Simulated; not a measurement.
# AsI2, HSE06 with spin-orbit coupling: a self-consistent calculation at fixed positions

Program: an electronic-structure code (development build), plane waves with its own PAW datasets. The cell is a known structure type with other elements put in, then strained and with its atoms displaced. It was generated, and needn't be a real material.

## Input

Lengths are in Å, energies in eV and positions fractional. Keys for the starting density, mixing and convergence are left out.

```yaml
crystal:
  lattice:
    - [2.134574, 3.660245, -0.09079]
    - [-2.065746, 3.620507, -0.045796]
    - [-0.073972, -0.129648, 6.867126]
  atoms:
    - { symbol: As, position: [0.992751, 0.007731, 0.02574] }
    - { symbol: I, position: [0.287209, 0.345028, 0.239693] }
    - { symbol: I, position: [0.695226, 0.66358, 0.740204] }
kpoints:
  mp_grid: { grid: [3, 3, 2], shift: [0, 0, 0] }
magnetization:
  noncollinear: true
  spin_orbit: true
scf:
  occupations: { method: fermi_dirac }
hamiltonian:
  pseudopotentials: { kind: paw_fr }
  xc: hse06
basis:
  ecutwfc: 420
```

## Result

The hybrid ran on the mesh above. Its free energy and density were then corrected to a 5×5×3 mesh, by adding the change that a PBE run showed between the two meshes.

- Free energy: -19886.4508 eV per cell, -6628.8169 eV per atom (its zero depends on the PAW datasets)
- Valence electrons: 49
- k-points at the start of the run: 10
- Spin: spinor wavefunctions, with every site's spin moment under 0.01 μB

Electrons near each atom are the smooth valence density's integral over a sphere (radii in Å: As 1.40, I 1.40). The spheres may overlap, only waves up to 11 Å⁻¹ are summed, and the values aren't ionic charges.

| Atom | Electrons |
|---|---|
| As 1 | 13.66 |
| I 2 | 15.07 |
| I 3 | 15.03 |

Long-wave Fourier components of the smooth valence density, as its integral over the cell times exp(-iG·r), in electrons:

| h k l | d, Å | Re | Im |
|---|---|---|---|
| 0 0 1 | 6.862 | 13.5 | -2.07 |
| 1 0 0 | 3.666 | 4.45 | 0.16 |
| 1 1 0 | 3.638 | -4.16 | -0.49 |
| 0 1 0 | 3.608 | -1.50 | -0.18 |
| 0 0 2 | 3.431 | -12.1 | -6.27 |
| 1 0 -1 | 3.285 | 30.9 | 1.99 |
| 1 1 -1 | 3.265 | -6.05 | 2.22 |
| 0 1 -1 | 3.194 | 28.1 | -0.42 |
| 0 1 1 | 3.193 | -7.82 | -2.80 |
| 1 0 1 | 3.185 | -9.94 | -3.64 |
| 1 1 1 | 3.166 | 26.1 | -0.25 |
| 1 0 -2 | 2.553 | 13.1 | 2.82 |
| 1 1 -2 | 2.544 | 19.5 | 1.68 |
| 0 1 -2 | 2.487 | 17.5 | 1.00 |

This state isn't known to be the ground state.
